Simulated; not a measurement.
# HoTe, r2SCAN: a self-consistent calculation at fixed positions

Program: an electronic-structure code (development build), plane waves with its own PAW datasets. The cell matches entry 1539383 of the Crystallography Open Database, at 1.023 times its volume per atom.

## Input

Lengths are in Å, energies in eV and positions fractional. Keys for the starting density, mixing and convergence are left out.

```yaml
crystal:
  lattice:
    - [0.0, 3.067879, 3.067879]
    - [3.067879, 0.0, 3.067879]
    - [3.067879, 3.067879, 0.0]
  atoms:
    - { symbol: Ho, position: [0.0, 0.0, 0.0] }
    - { symbol: Te, position: [0.5, 0.5, 0.5] }
kpoints:
  mp_grid: { grid: [5, 5, 5], shift: [0.0, 0.0, 0.0] }
magnetization:
  spin_polarized: false
scf:
  occupations: { method: fermi_dirac }
  lower_state_search: standard
hamiltonian:
  pseudopotentials: { kind: paw }
  xc: r2scan
basis:
  ecutwfc: 500
```

## Result

- Free energy: -18326.4110 eV per cell, -9163.2055 eV per atom (its zero depends on the PAW datasets)
- Energy extrapolated to zero smearing: -18326.2142 eV per cell
- Valence electrons: 37
- k-points at the start of the run: 63 (the crystal's symmetry wasn't imposed)
- Spin: not polarised

Electrons near each atom are the smooth valence density's integral over a sphere (radii in Å: Ho 1.40, Te 1.40). The spheres may overlap, only waves up to 11 Å⁻¹ are summed, and the values aren't ionic charges.

| Atom | Electrons |
|---|---|
| Ho 1 | 18.96 |
| Te 2 | 14.34 |

Long-wave Fourier components of the smooth valence density, as its integral over the cell times exp(-iG·r), in electrons:

| h k l | d, Å | Re | Im |
|---|---|---|---|
| 0 0 1 | 3.542 | 4.24 | 0.00 |
| 0 1 0 | 3.542 | 4.24 | 0.00 |
| 1 0 0 | 3.542 | 4.24 | 0.00 |
| 1 1 1 | 3.542 | 4.24 | 0.00 |
| 0 1 1 | 3.068 | 23.4 | 0.00 |
| 1 0 1 | 3.068 | 23.4 | 0.00 |
| 1 1 0 | 3.068 | 23.4 | 0.00 |
| 0 1 -1 | 2.169 | 17.0 | 0.00 |
| 1 0 -1 | 2.169 | 17.0 | 0.00 |
| 1 1 2 | 2.169 | 17.0 | 0.00 |
| 1 2 1 | 2.169 | 17.0 | 0.00 |
| 1 -1 0 | 2.169 | 17.0 | 0.00 |
| 2 1 1 | 2.169 | 17.0 | 0.00 |
| 1 1 -1 | 1.850 | 3.29 | 0.00 |

This state isn't known to be the ground state.
